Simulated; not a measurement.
# Cu4Te6Hf2, a composed functional: a self-consistent calculation at fixed positions

Program: an electronic-structure code (development build), plane waves with its own PAW datasets. The cell matches entry 1540222 of the Crystallography Open Database, at 0.972 times its volume per atom.

## Input

Lengths are in Å, energies in eV and positions fractional. Keys for the starting density, mixing and convergence are left out.

```yaml
crystal:
  lattice:
    - [0.0, 4.01625, 0.0]
    - [10.000007, -2.008125, 0.0]
    - [0.891035, 0.0, -7.093061]
  atoms:
    - { symbol: Cu, position: [0.95292, 0.90584, 0.15249] }
    - { symbol: Cu, position: [0.04708, 0.09416, 0.84751] }
    - { symbol: Te, position: [0.41779, 0.83558, 0.36739] }
    - { symbol: Te, position: [0.58221, 0.16442, 0.63261] }
    - { symbol: Te, position: [0.24833, 0.49666, 0.78522] }
    - { symbol: Te, position: [0.75167, 0.50334, 0.21478] }
    - { symbol: Cu, position: [0.28786, 0.57572, 0.42929] }
    - { symbol: Cu, position: [0.71214, 0.42428, 0.57071] }
    - { symbol: Te, position: [0.91672, 0.83344, 0.82037] }
    - { symbol: Te, position: [0.08328, 0.16656, 0.17963] }
    - { symbol: Hf, position: [0.35375, 0.7075, 0.05456] }
    - { symbol: Hf, position: [0.64625, 0.2925, 0.94544] }
kpoints:
  mp_grid: { grid: [5, 2, 3], shift: [0.0, 0.5, 0.0] }
magnetization:
  spin_polarized: false
scf:
  occupations: { method: cold, width: 0.0214 }
  lower_state_search: "off"
hamiltonian:
  pseudopotentials: { kind: paw }
  xc: { exchange: slater, correlation: lyp }
basis:
  ecutwfc: 420
```

## Result

- Free energy: -97447.3481 eV per cell, -8120.6123 eV per atom (its zero depends on the PAW datasets)
- Energy extrapolated to zero smearing: -97447.3479 eV per cell
- Valence electrons: 224
- k-points at the start of the run: 15
- Spin: not polarised

Electrons near each atom are the smooth valence density's integral over a sphere (radii in Å: Cu 1.40, Te 1.40, Hf 1.40). The spheres may overlap, only waves up to 11 Å⁻¹ are summed, and the values aren't ionic charges.

| Atom | Electrons |
|---|---|
| Cu 1 | 18.72 |
| Cu 2 | 18.72 |
| Te 3 | 14.27 |
| Te 4 | 14.27 |
| Te 5 | 14.25 |
| Te 6 | 14.25 |
| Cu 7 | 18.68 |
| Cu 8 | 18.68 |
| Te 9 | 14.26 |
| Te 10 | 14.26 |
| Hf 11 | 24.00 |
| Hf 12 | 24.00 |

Long-wave Fourier components of the smooth valence density, as the integral over the cell of the density times exp(-iG·r), in electrons:

| h k l | d, Å | Re | Im |
|---|---|---|---|
| 0 1 0 | 9.922 | -14.8 | 0.00 |
| 0 0 1 | 7.093 | 32.3 | 0.00 |
| 0 1 1 | 6.144 | 58.7 | 0.00 |
| 0 1 -1 | 5.457 | -10.0 | 0.00 |
| 0 2 0 | 4.961 | -4.58 | 0.00 |
| 0 2 1 | 4.327 | -34.1 | 0.00 |
| 1 0 0 | 3.936 | -1.07 | 0.00 |
| 1 -1 0 | 3.936 | -1.07 | 0.00 |
| 0 2 -1 | 3.846 | -37.1 | 0.00 |
| 0 0 2 | 3.546 | 3.68 | 0.00 |
| 0 1 2 | 3.480 | -26.0 | 0.00 |
| 1 0 1 | 3.479 | 9.79 | 0.00 |
| 1 -1 -1 | 3.479 | 9.79 | 0.00 |
| 1 1 0 | 3.433 | 73.3 | 0.00 |

This state isn't known to be the ground state.
